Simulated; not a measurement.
# NdCa7S8, PBE: a self-consistent calculation at fixed positions

Program: an electronic-structure code (development build), plane waves with its own PAW datasets. The cell is a crystal's, with a point defect. It was generated, and needn't be a real material.

## Input

Lengths are in Å, energies in eV and positions fractional. Keys for the starting density, mixing and convergence are left out.

```yaml
crystal:
  lattice:
    - [0.0, 5.73925186, 5.73925186]
    - [5.73925186, 0.0, 5.73925186]
    - [5.73925186, 5.73925186, 0.0]
  atoms:
    - { symbol: Nd, position: [0.0, 0.0, 0.0], spin: 3.0 }
    - { symbol: Ca, position: [0.0, 0.0, 0.5] }
    - { symbol: Ca, position: [0.0, 0.5, 0.0] }
    - { symbol: Ca, position: [0.0, 0.5, 0.5] }
    - { symbol: Ca, position: [0.5, 0.0, 0.0] }
    - { symbol: Ca, position: [0.5, 0.0, 0.5] }
    - { symbol: Ca, position: [0.5, 0.5, 0.0] }
    - { symbol: Ca, position: [0.5, 0.5, 0.5] }
    - { symbol: S, position: [0.25, 0.25, 0.25] }
    - { symbol: S, position: [0.25, 0.25, 0.75] }
    - { symbol: S, position: [0.25, 0.75, 0.25] }
    - { symbol: S, position: [0.25, 0.75, 0.75] }
    - { symbol: S, position: [0.75, 0.25, 0.25] }
    - { symbol: S, position: [0.75, 0.25, 0.75] }
    - { symbol: S, position: [0.75, 0.75, 0.25] }
    - { symbol: S, position: [0.75, 0.75, 0.75] }
kpoints:
  mp_grid: { grid: [3, 3, 3], shift: [0.0, 0.0, 0.0] }
magnetization:
  spin_polarized: true
scf:
  occupations: { method: gaussian, width: 0.049 }
hamiltonian:
  pseudopotentials: { kind: paw }
  xc: pbe
basis:
  ecutwfc: 420
total_charge: 1
```

## Result

- Free energy: -27308.1942 eV per cell, -1706.7621 eV per atom (its zero depends on the PAW datasets)
- Energy extrapolated to zero smearing: -27308.1942 eV per cell
- Valence electrons: 131
- k-points at the start of the run: 4
- Spin: collinear
- Total spin moment of the cell: about 3.0 μB

Electrons near each atom are the smooth valence density's integral over a sphere (radii in Å: Nd 1.40, Ca 1.40, S 1.32). The spheres may overlap, only waves up to 11 Å⁻¹ are summed, and the values aren't ionic charges. The spin moments are the program's own, from other spheres that don't overlap.

| Atom | Electrons | Spin moment, μB |
|---|---|---|
| Nd 1 | 11.43 | 3.05 |
| Ca 2 | 8.42 | 0.00 |
| Ca 3 | 8.42 | 0.00 |
| Ca 4 | 8.42 | 0.00 |
| Ca 5 | 8.42 | 0.00 |
| Ca 6 | 8.42 | 0.00 |
| Ca 7 | 8.42 | 0.00 |
| Ca 8 | 8.41 | -0.01 |
| S 9 | 5.36 | 0.00 |
| S 10 | 5.37 | -0.02 |
| S 11 | 5.37 | -0.02 |
| S 12 | 5.37 | -0.02 |
| S 13 | 5.37 | -0.02 |
| S 14 | 5.37 | -0.02 |
| S 15 | 5.37 | -0.02 |
| S 16 | 5.36 | 0.00 |

Long-wave Fourier components of the smooth valence density, as its integral over the cell times exp(-iG·r), in electrons:

| h k l | d, Å | Re | Im |
|---|---|---|---|
| 0 0 1 | 6.627 | 3.04 | 0.00 |
| 0 1 0 | 6.627 | 3.04 | 0.00 |
| 1 0 0 | 6.627 | 3.04 | 0.00 |
| 1 1 1 | 6.627 | 3.04 | 0.00 |
| 0 1 1 | 5.739 | 2.65 | 0.00 |
| 1 0 1 | 5.739 | 2.65 | 0.00 |
| 1 1 0 | 5.739 | 2.65 | 0.00 |
| 1 2 1 | 4.058 | 1.94 | 0.00 |
| 2 1 1 | 4.058 | 1.94 | 0.00 |
| 0 1 -1 | 4.058 | 1.94 | 0.00 |
| 1 0 -1 | 4.058 | 1.94 | 0.00 |
| 1 1 2 | 4.058 | 1.94 | 0.00 |
| 1 -1 0 | 4.058 | 1.94 | 0.00 |
| 0 1 2 | 3.461 | 1.41 | 0.00 |

This state isn't known to be the ground state. An open f shell has many self-consistent states, and a run often ends in a higher one.
